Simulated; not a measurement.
# TiO3Ba, a composed functional: a self-consistent calculation at fixed positions

Program: an electronic-structure code (development build), plane waves with its own PAW datasets. The cell matches entry 1525437 of the Crystallography Open Database, at 1.035 times its volume per atom.

## Input

Lengths are in Å, energies in eV and positions fractional. Keys for the starting density, mixing and convergence are left out.

```yaml
crystal:
  lattice:
    - [4.03801037, 0.0, 0.0]
    - [0.0, 4.03801037, 0.0]
    - [0.0, 0.0, 4.07190072]
  atoms:
    - { symbol: Ti, position: [0.5, 0.5, 0.51], spin: 1.0 }
    - { symbol: O, position: [0.5, 0.0, 0.479] }
    - { symbol: O, position: [0.0, 0.5, 0.479] }
    - { symbol: O, position: [0.5, 0.5, 0.978] }
    - { symbol: Ba, position: [0.0, 0.0, 0.0] }
kpoints:
  mp_grid: { grid: [3, 3, 3], shift: [0, 0, 0] }
magnetization:
  spin_polarized: true
scf:
  occupations: { method: fermi_dirac }
hamiltonian:
  pseudopotentials: { kind: paw }
  xc: { preset: r2scan0, exx: 0.153 }
basis:
  ecutwfc: 500
```

## Result

The hybrid ran on the mesh above. Its free energy and density were then corrected to a 5×5×5 mesh, by adding the change that an r2SCAN run showed between the two meshes.

- Free energy: -10182.2240 eV per cell, -2036.4448 eV per atom (its zero depends on the PAW datasets)
- Valence electrons: 40
- k-points at the start of the run: 6
- Spin: collinear, with every site's spin moment under 0.01 μB

Electrons near each atom are the smooth valence density's integral over a sphere (radii in Å: Ti 1.40, O 0.95, Ba 1.40). The spheres may overlap, only waves up to 11 Å⁻¹ are summed, and the values aren't ionic charges.

| Atom | Electrons |
|---|---|
| Ti 1 | 11.46 |
| O 2 | 5.74 |
| O 3 | 5.74 |
| O 4 | 5.74 |
| Ba 5 | 7.40 |

Long-wave Fourier components of the smooth valence density, as its integral over the cell times exp(-iG·r), in electrons:

| h k l | d, Å | Re | Im |
|---|---|---|---|
| 0 0 1 | 4.072 | -8.46 | -0.10 |
| 0 1 0 | 4.038 | -8.50 | 0.00 |
| 1 0 0 | 4.038 | -8.50 | 0.00 |
| 0 1 1 | 2.867 | 5.55 | -1.07 |
| 0 1 -1 | 2.867 | 5.55 | 1.07 |
| 1 0 1 | 2.867 | 5.55 | -1.07 |
| 1 0 -1 | 2.867 | 5.55 | 1.07 |
| 1 1 0 | 2.855 | 5.47 | 0.00 |
| 1 -1 0 | 2.855 | 5.47 | 0.00 |
| 1 1 1 | 2.338 | 7.21 | 1.87 |
| 1 1 -1 | 2.338 | 7.21 | -1.87 |
| 1 -1 1 | 2.338 | 7.21 | 1.87 |
| 1 -1 -1 | 2.338 | 7.21 | -1.87 |
| 0 0 2 | 2.036 | 14.9 | 1.91 |

This state isn't known to be the ground state. A hybrid can settle in a wrong state on a partly filled d or f shell, so these values are doubtful.
